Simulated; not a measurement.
# CsBe2P2, r2SCAN: a self-consistent calculation at fixed positions

Program: an electronic-structure code (development build), plane waves with its own PAW datasets. The cell is a known structure type with other elements put in, at an estimated volume. It was generated, and needn't be a real material.

## Input

Lengths are in Å, energies in eV and positions fractional. Keys for the starting density, mixing and convergence are left out.

```yaml
crystal:
  lattice:
    - [0.0, 3.922978, 0.0]
    - [3.922978, 0.0, 0.0]
    - [1.961489, 1.961489, -6.803944]
  atoms:
    - { symbol: Cs, position: [0.0, 0.0, 0.0] }
    - { symbol: Be, position: [0.75, 0.25, 0.5] }
    - { symbol: Be, position: [0.25, 0.75, 0.5] }
    - { symbol: P, position: [0.3362, 0.3362, 0.3276] }
    - { symbol: P, position: [0.6638, 0.6638, 0.6724] }
kpoints:
  mp_grid: { grid: [5, 5, 3], shift: [0.5, 0.5, 0.5] }
magnetization:
  spin_polarized: false
scf:
  occupations: { method: gaussian, width: 0.2336 }
  lower_state_search: "off"
hamiltonian:
  pseudopotentials: { kind: paw }
  xc: r2scan
basis:
  ecutwfc: 500
```

## Result

- Free energy: -7392.7108 eV per cell, -1478.5422 eV per atom (its zero depends on the PAW datasets)
- Energy extrapolated to zero smearing: -7392.6689 eV per cell
- Valence electrons: 23
- k-points at the start of the run: 24
- Spin: not polarised

Electrons near each atom are the smooth valence density's integral over a sphere (radii in Å: Cs 1.40, Be 1.31, P 1.39). The spheres may overlap, only waves up to 11 Å⁻¹ are summed, and the values aren't ionic charges.

| Atom | Electrons |
|---|---|
| Cs 1 | 6.71 |
| Be 2 | 1.90 |
| Be 3 | 1.90 |
| P 4 | 4.55 |
| P 5 | 4.55 |

Long-wave Fourier components of the smooth valence density, as its integral over the cell times exp(-iG·r), in electrons:

| h k l | d, Å | Re | Im |
|---|---|---|---|
| 0 0 1 | 6.804 | 0.02 | 0.00 |
| 0 1 0 | 3.769 | 1.52 | 0.00 |
| 0 1 1 | 3.769 | 1.52 | 0.00 |
| 1 0 0 | 3.769 | 1.52 | 0.00 |
| 1 0 1 | 3.769 | 1.52 | 0.00 |
| 0 0 2 | 3.402 | 2.50 | 0.00 |
| 0 1 2 | 2.967 | 6.41 | 0.00 |
| 0 1 -1 | 2.967 | 6.41 | 0.00 |
| 1 0 2 | 2.967 | 6.41 | 0.00 |
| 1 0 -1 | 2.967 | 6.41 | 0.00 |
| 1 1 1 | 2.774 | 4.68 | 0.00 |
| 1 -1 0 | 2.774 | 4.68 | 0.00 |
| 1 1 0 | 2.569 | 1.52 | 0.00 |
| 1 1 2 | 2.569 | 1.52 | 0.00 |

This state isn't known to be the ground state.
